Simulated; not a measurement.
# Co2O6TlPrZnAgF3, PBE: a self-consistent calculation at fixed positions

Program: an electronic-structure code (development build), plane waves with its own PAW datasets. The cell is a stack of two films. It was generated, and needn't be a real material.

## Input

Lengths are in Å, energies in eV and positions fractional. Keys for the starting density, mixing and convergence are left out.

```yaml
crystal:
  lattice:
    - [4.088031, -0.096455, 0.010808]
    - [0.096455, -3.847703, 0.062229]
    - [0.03322, -0.191264, 11.740387]
  atoms:
    - { symbol: Co, position: [0.658099, 0.385402, 0.388644] }
    - { symbol: Co, position: [0.653157, 0.389929, 0.078786] }
    - { symbol: O, position: [0.150926, 0.394369, 0.3682] }
    - { symbol: O, position: [0.658656, 0.872547, 0.366916] }
    - { symbol: O, position: [0.156374, 0.389846, 0.093835] }
    - { symbol: O, position: [0.65566, 0.874201, 0.093483] }
    - { symbol: Tl, position: [0.15122, 0.890549, 0.230426] }
    - { symbol: Pr, position: [0.153499, 0.881311, 0.543096] }
    - { symbol: O, position: [0.662391, 0.378584, 0.233202] }
    - { symbol: O, position: [0.659992, 0.387709, 0.54147] }
    - { symbol: Zn, position: [0.775211, 0.485451, 0.744914] }
    - { symbol: Ag, position: [0.261163, 0.002743, 0.910095] }
    - { symbol: F, position: [0.759752, 0.499024, 0.907022] }
    - { symbol: F, position: [0.764815, 0.001173, 0.742802] }
    - { symbol: F, position: [0.249991, 0.496593, 0.742816] }
kpoints:
  mp_grid: { grid: [5, 5, 2], shift: [0.5, 0.0, 0.0] }
magnetization:
  spin_polarized: false
scf:
  occupations: { method: fermi_dirac }
  lower_state_search: "off"
hamiltonian:
  pseudopotentials: { kind: paw }
  xc: pbe
basis:
  ecutwfc: 420
```

## Result

- Free energy: -45364.5414 eV per cell, -3024.3028 eV per atom (its zero depends on the PAW datasets)
- Energy extrapolated to zero smearing: -45364.1273 eV per cell
- Valence electrons: 148
- k-points at the start of the run: 26
- Spin: not polarised

Electrons near each atom are the smooth valence density's integral over a sphere (radii in Å: Co 1.39, O 0.95, Tl 1.40, Pr 1.40, Zn 1.40, Ag 1.40, F 0.96). The spheres may overlap, only waves up to 11 Å⁻¹ are summed, and the values aren't ionic charges.

| Atom | Electrons |
|---|---|
| Co 1 | 17.82 |
| Co 2 | 17.28 |
| O 3 | 5.55 |
| O 4 | 5.59 |
| O 5 | 5.51 |
| O 6 | 5.55 |
| Tl 7 | 11.05 |
| Pr 8 | 10.25 |
| O 9 | 5.63 |
| O 10 | 5.62 |
| Zn 11 | 11.95 |
| Ag 12 | 17.73 |
| F 13 | 6.70 |
| F 14 | 6.74 |
| F 15 | 6.71 |

Long-wave Fourier components of the smooth valence density, as its integral over the cell times exp(-iG·r), in electrons:

| h k l | d, Å | Re | Im |
|---|---|---|---|
| 0 0 1 | 11.736 | 8.91 | -8.25 |
| 0 0 2 | 5.868 | -1.99 | 10.9 |
| 1 0 0 | 4.084 | -9.95 | 19.1 |
| 0 0 3 | 3.912 | 0.36 | -20.7 |
| 1 0 1 | 3.862 | 2.97 | 2.97 |
| 1 0 -1 | 3.852 | -9.09 | -13.5 |
| 0 1 0 | 3.843 | -18.0 | -14.6 |
| 0 1 1 | 3.687 | -1.55 | 2.63 |
| 0 1 -1 | 3.618 | 11.9 | -6.93 |
| 1 0 2 | 3.359 | -4.27 | -5.94 |
| 1 0 -2 | 3.345 | -12.6 | -1.04 |
| 0 1 2 | 3.263 | 6.10 | -0.75 |
| 0 1 -2 | 3.168 | 0.80 | -10.2 |
| 0 0 4 | 2.934 | -9.35 | -2.03 |

This state isn't known to be the ground state.
